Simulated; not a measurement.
# CsMn2O3, HSE06: a self-consistent calculation at fixed positions

Program: an electronic-structure code (development build), plane waves with its own PAW datasets. The cell is a known structure type with other elements put in, at an estimated volume. It was generated, and needn't be a real material.

## Input

Lengths are in Å, energies in eV and positions fractional. Keys for the starting density, mixing and convergence are left out.

```yaml
crystal:
  lattice:
    - [0.0, 0.0, 3.65917772]
    - [0.0, -4.51731236, 0.0]
    - [5.64895896, 2.25865668, -1.82958886]
  atoms:
    - { symbol: Cs, position: [0.5, 0.0, 0.0], spin: 0.0 }
    - { symbol: Mn, position: [0.1883, 0.6883, 0.3766], spin: 4.5 }
    - { symbol: Mn, position: [0.8117, 0.3117, 0.6234], spin: 4.5 }
    - { symbol: O, position: [0.203, 0.203, 0.406], spin: 0.0 }
    - { symbol: O, position: [0.797, 0.797, 0.594], spin: 0.0 }
    - { symbol: O, position: [0.0, 0.5, 0.0], spin: 0.0 }
kpoints:
  mp_grid: { grid: [5, 4, 3], shift: [0, 0, 0] }
magnetization:
  spin_polarized: true
scf:
  occupations: { method: fermi_dirac, width: 0.0144 }
hamiltonian:
  pseudopotentials: { kind: paw }
  xc: hse06
basis:
  ecutwfc: 420
```

## Result

- Free energy: -15174.2167 eV per cell, -2529.0361 eV per atom (its zero depends on the PAW datasets)
- Energy extrapolated to zero smearing: -15174.2167 eV per cell
- Valence electrons: 57
- k-points at the start of the run: 31
- Spin: collinear
- Total spin moment of the cell: about 9.0 μB

Electrons near each atom are the smooth valence density's integral over a sphere (radii in Å: Cs 1.40, Mn 1.40, O 0.95). The spheres may overlap, only waves up to 11 Å⁻¹ are summed, and the values aren't ionic charges. The spin moments are the program's own, from other spheres that don't overlap.

| Atom | Electrons | Spin moment, μB |
|---|---|---|
| Cs 1 | 6.78 | 0.01 |
| Mn 2 | 13.92 | 4.03 |
| Mn 3 | 13.92 | 4.03 |
| O 4 | 5.62 | -0.03 |
| O 5 | 5.62 | -0.03 |
| O 6 | 5.59 | -0.14 |

Long-wave Fourier components of the smooth valence density, as its integral over the cell times exp(-iG·r), in electrons:

| h k l | d, Å | Re | Im |
|---|---|---|---|
| 0 0 1 | 5.649 | -15.9 | 0.00 |
| 0 1 -1 | 4.194 | -6.27 | 0.00 |
| 0 1 0 | 4.194 | -6.27 | 0.00 |
| 1 0 0 | 3.481 | 12.3 | 0.00 |
| 1 0 -1 | 3.481 | 12.3 | 0.00 |
| 0 1 1 | 2.893 | 9.88 | 0.00 |
| 0 1 -2 | 2.893 | 9.88 | 0.00 |
| 1 1 -1 | 2.843 | -18.2 | 0.00 |
| 1 -1 0 | 2.843 | -18.2 | 0.00 |
| 0 0 2 | 2.825 | 10.9 | 0.00 |
| 1 0 1 | 2.624 | -21.8 | 0.00 |
| 1 0 -2 | 2.624 | -21.7 | 0.00 |
| 1 1 0 | 2.540 | 0.68 | 0.00 |
| 1 -1 1 | 2.540 | 0.68 | 0.00 |

This state isn't known to be the ground state.
